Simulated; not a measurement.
# Co2Sb2S2, a composed functional: a self-consistent calculation at fixed positions

Program: an electronic-structure code (development build), plane waves with its own PAW datasets. The cell is a slab in vacuum. It was generated, and needn't be a real material.

## Input

Lengths are in Å, energies in eV and positions fractional. Keys for the starting density, mixing and convergence are left out.

```yaml
crystal:
  lattice:
    - [5.00867, 0.0, 0.0]
    - [0.009745, -3.719241, 0.0]
    - [0.0, 0.0, 21.73246482]
  atoms:
    - { symbol: Co, position: [0.269436, 0.021251, 0.56490727], spin: 3.0 }
    - { symbol: Co, position: [0.721809, 0.490776, 0.42574152], spin: 3.0 }
    - { symbol: Sb, position: [0.04696, 0.013769, 0.39111993], spin: 0.0 }
    - { symbol: Sb, position: [0.953431, 0.487603, 0.53124266], spin: 0.0 }
    - { symbol: S, position: [0.466183, 0.01831, 0.46632099], spin: 0.0 }
    - { symbol: S, position: [0.533618, 0.50015, 0.60888008], spin: 0.0 }
kpoints:
  mp_grid: { grid: [4, 5, 1], shift: [0.5, 0.0, 0.0] }
magnetization:
  spin_polarized: true
scf:
  occupations: { method: fermi_dirac, width: 0.096 }
hamiltonian:
  pseudopotentials: { kind: paw }
  xc: { exchange: rpbe, correlation: pbe }
efield:
  axis: 3
  dipole_correction: true
  amplitude: -0.092
basis:
  ecutwfc: 420
```

## Result

- Free energy: -25058.8796 eV per cell, -4176.4799 eV per atom (its zero depends on the PAW datasets)
- Energy extrapolated to zero smearing: -25058.7925 eV per cell
- Valence electrons: 76
- k-points at the start of the run: 10
- Spin: collinear
- Total spin moment of the cell: about 2.5 μB

Electrons near each atom are the smooth valence density's integral over a sphere (radii in Å: Co 1.39, Sb 1.40, S 1.32). The spheres may overlap, only waves up to 11 Å⁻¹ are summed, and the values aren't ionic charges. The spin moments are the program's own, from other spheres that don't overlap.

| Atom | Electrons | Spin moment, μB |
|---|---|---|
| Co 1 | 16.52 | 1.54 |
| Co 2 | 16.61 | 0.84 |
| Sb 3 | 13.03 | -0.04 |
| Sb 4 | 13.07 | -0.03 |
| S 5 | 5.31 | 0.04 |
| S 6 | 5.17 | 0.10 |

Long-wave Fourier components of the smooth valence density, as its integral over the cell times exp(-iG·r), in electrons:

| h k l | d, Å | Re | Im |
|---|---|---|---|
| 0 0 1 | 21.733 | -66.9 | -4.84 |
| 0 0 2 | 10.866 | 43.4 | 6.53 |
| 0 0 3 | 7.244 | -14.9 | -3.69 |
| 0 0 4 | 5.433 | -9.13 | -2.75 |
| 1 0 0 | 5.009 | 9.80 | -0.09 |
| 1 0 1 | 4.881 | 0.38 | -6.50 |
| 1 0 -1 | 4.881 | -17.3 | 6.35 |
| 1 0 2 | 4.549 | -11.3 | 8.69 |
| 1 0 -2 | 4.549 | 21.6 | -7.86 |
| 0 0 5 | 4.346 | 23.0 | 10.2 |
| 1 0 3 | 4.120 | 19.9 | -4.47 |
| 1 0 -3 | 4.120 | -23.0 | 3.22 |
| 0 1 0 | 3.719 | -0.19 | -4.75 |
| 1 0 4 | 3.683 | -23.1 | -4.38 |

This state isn't known to be the ground state.
